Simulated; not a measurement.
# Co4Sb4S4Os, a composed functional: a self-consistent calculation at fixed positions

Program: an electronic-structure code (development build), plane waves with its own PAW datasets. The cell is a crystal's, with a point defect. It was generated, and needn't be a real material.

## Input

Lengths are in Å, energies in eV and positions fractional. Keys for the starting density, mixing and convergence are left out.

```yaml
crystal:
  lattice:
    - [5.127424, 0.231464, -0.048841]
    - [0.241803, 6.130492, 3.627856]
    - [-0.314128, -6.299854, 3.902552]
  atoms:
    - { symbol: Co, position: [0.262894, 0.99511, 0.992275] }
    - { symbol: Co, position: [0.296908, 0.493835, 0.501495] }
    - { symbol: Co, position: [0.725659, 0.480531, 0.993674] }
    - { symbol: Co, position: [0.72278, 0.008575, 0.502653] }
    - { symbol: Sb, position: [0.048151, 0.701, 0.320823] }
    - { symbol: Sb, position: [0.017446, 0.18412, 0.806486] }
    - { symbol: Sb, position: [0.954596, 0.192134, 0.312041] }
    - { symbol: Sb, position: [0.957791, 0.680472, 0.806167] }
    - { symbol: S, position: [0.444231, 0.816806, 0.188107] }
    - { symbol: S, position: [0.452995, 0.30494, 0.673071] }
    - { symbol: S, position: [0.533811, 0.311234, 0.175218] }
    - { symbol: S, position: [0.559165, 0.820336, 0.696931] }
    - { symbol: Os, position: [0.439254, 0.161454, 0.337496] }
kpoints:
  mp_grid: { grid: [4, 3, 3], shift: [0.0, 0.0, 0.5] }
magnetization:
  spin_polarized: false
scf:
  occupations: { method: fermi_dirac, width: 0.0227 }
  lower_state_search: "off"
hamiltonian:
  pseudopotentials: { kind: paw }
  xc: { exchange: b88, correlation: pbe }
basis:
  ecutwfc: 420
```

## Result

- Free energy: -61598.3440 eV per cell, -4738.3342 eV per atom (its zero depends on the PAW datasets)
- Energy extrapolated to zero smearing: -61598.3312 eV per cell
- Valence electrons: 168
- k-points at the start of the run: 19
- Spin: not polarised

Electrons near each atom are the smooth valence density's integral over a sphere (radii in Å: Co 1.39, Sb 1.40, S 1.32, Os 1.40). The spheres may overlap, only waves up to 11 Å⁻¹ are summed, and the values aren't ionic charges.

| Atom | Electrons |
|---|---|
| Co 1 | 16.90 |
| Co 2 | 17.08 |
| Co 3 | 16.61 |
| Co 4 | 17.05 |
| Sb 5 | 13.08 |
| Sb 6 | 13.17 |
| Sb 7 | 13.32 |
| Sb 8 | 13.08 |
| S 9 | 5.59 |
| S 10 | 5.62 |
| S 11 | 5.82 |
| S 12 | 5.29 |
| Os 13 | 16.12 |

Long-wave Fourier components of the smooth valence density, as its integral over the cell times exp(-iG·r), in electrons:

| h k l | d, Å | Re | Im |
|---|---|---|---|
| 0 0 1 | 6.558 | -8.69 | -9.43 |
| 0 1 0 | 6.310 | 8.48 | -14.8 |
| 0 1 -1 | 6.192 | 6.08 | 12.3 |
| 1 0 0 | 5.111 | 7.42 | -3.16 |
| 1 0 -1 | 4.157 | 14.0 | -7.54 |
| 1 1 -1 | 4.126 | -4.96 | -57.4 |
| 1 1 0 | 4.035 | -2.19 | 7.42 |
| 1 0 1 | 3.917 | 1.53 | 12.1 |
| 1 -1 0 | 3.911 | -3.36 | -11.8 |
| 1 -1 1 | 3.780 | -6.65 | -37.3 |
| 0 1 1 | 3.762 | -10.9 | -0.76 |
| 0 1 -2 | 3.687 | -10.2 | -3.89 |
| 0 2 -1 | 3.555 | 9.33 | 2.13 |
| 0 0 2 | 3.279 | 13.1 | 28.1 |

This state isn't known to be the ground state.
